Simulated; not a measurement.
# Se4Ti, r2SCAN: a self-consistent calculation at fixed positions

Program: an electronic-structure code (development build), plane waves with its own PAW datasets. The cell is a crystal's, with a point defect. It was generated, and needn't be a real material.

## Input

Lengths are in Å, energies in eV and positions fractional. Keys for the starting density, mixing and convergence are left out.

```yaml
crystal:
  lattice:
    - [1.598856, 2.779811, -2.7e-05]
    - [-1.609077, 2.785712, 0.003544]
    - [-0.014012, 0.007967, 12.689278]
  atoms:
    - { symbol: Se, position: [0.317254, 0.30515, 0.628394] }
    - { symbol: Se, position: [0.650144, 0.64372, 0.128845] }
    - { symbol: Se, position: [0.333106, 0.357536, 0.876284] }
    - { symbol: Se, position: [0.741887, 0.60963, 0.380114] }
    - { symbol: Ti, position: [0.64607, 0.647692, 0.755699] }
kpoints:
  mp_grid: { grid: [6, 6, 2], shift: [0.5, 0.0, 0.0] }
magnetization:
  spin_polarized: false
scf:
  occupations: { method: cold, width: 0.0381 }
  lower_state_search: "off"
hamiltonian:
  pseudopotentials: { kind: paw }
  xc: r2scan
basis:
  ecutwfc: 500
```

## Result

- Free energy: -24417.3309 eV per cell, -4883.4662 eV per atom (its zero depends on the PAW datasets)
- Energy extrapolated to zero smearing: -24417.3304 eV per cell
- Valence electrons: 76
- k-points at the start of the run: 36
- Spin: not polarised

Electrons near each atom are the smooth valence density's integral over a sphere (radii in Å: Se 1.40, Ti 1.40). The spheres may overlap, only waves up to 11 Å⁻¹ are summed, and the values aren't ionic charges.

| Atom | Electrons |
|---|---|
| Se 1 | 15.24 |
| Se 2 | 14.50 |
| Se 3 | 15.35 |
| Se 4 | 14.51 |
| Ti 5 | 11.47 |

Long-wave Fourier components of the smooth valence density, as its integral over the cell times exp(-iG·r), in electrons:

| h k l | d, Å | Re | Im |
|---|---|---|---|
| 0 0 1 | 12.689 | 0.12 | 11.8 |
| 0 0 2 | 6.345 | -10.6 | 0.74 |
| 0 0 3 | 4.230 | -1.72 | -9.35 |
| 0 0 4 | 3.172 | -37.1 | 2.74 |
| 0 1 0 | 2.784 | -28.5 | 2.16 |
| 1 1 0 | 2.783 | -22.0 | -7.79 |
| 1 0 0 | 2.775 | -20.2 | 5.49 |
| 0 1 1 | 2.720 | 16.3 | 0.67 |
| 1 1 1 | 2.719 | -13.0 | -2.84 |
| 0 1 -1 | 2.718 | -18.2 | 3.19 |
| 1 1 -1 | 2.717 | 22.7 | 4.54 |
| 1 0 -1 | 2.712 | -24.9 | 4.72 |
| 1 0 1 | 2.710 | 15.8 | -7.49 |
| 0 1 2 | 2.551 | 3.27 | -9.27 |

This state isn't known to be the ground state.
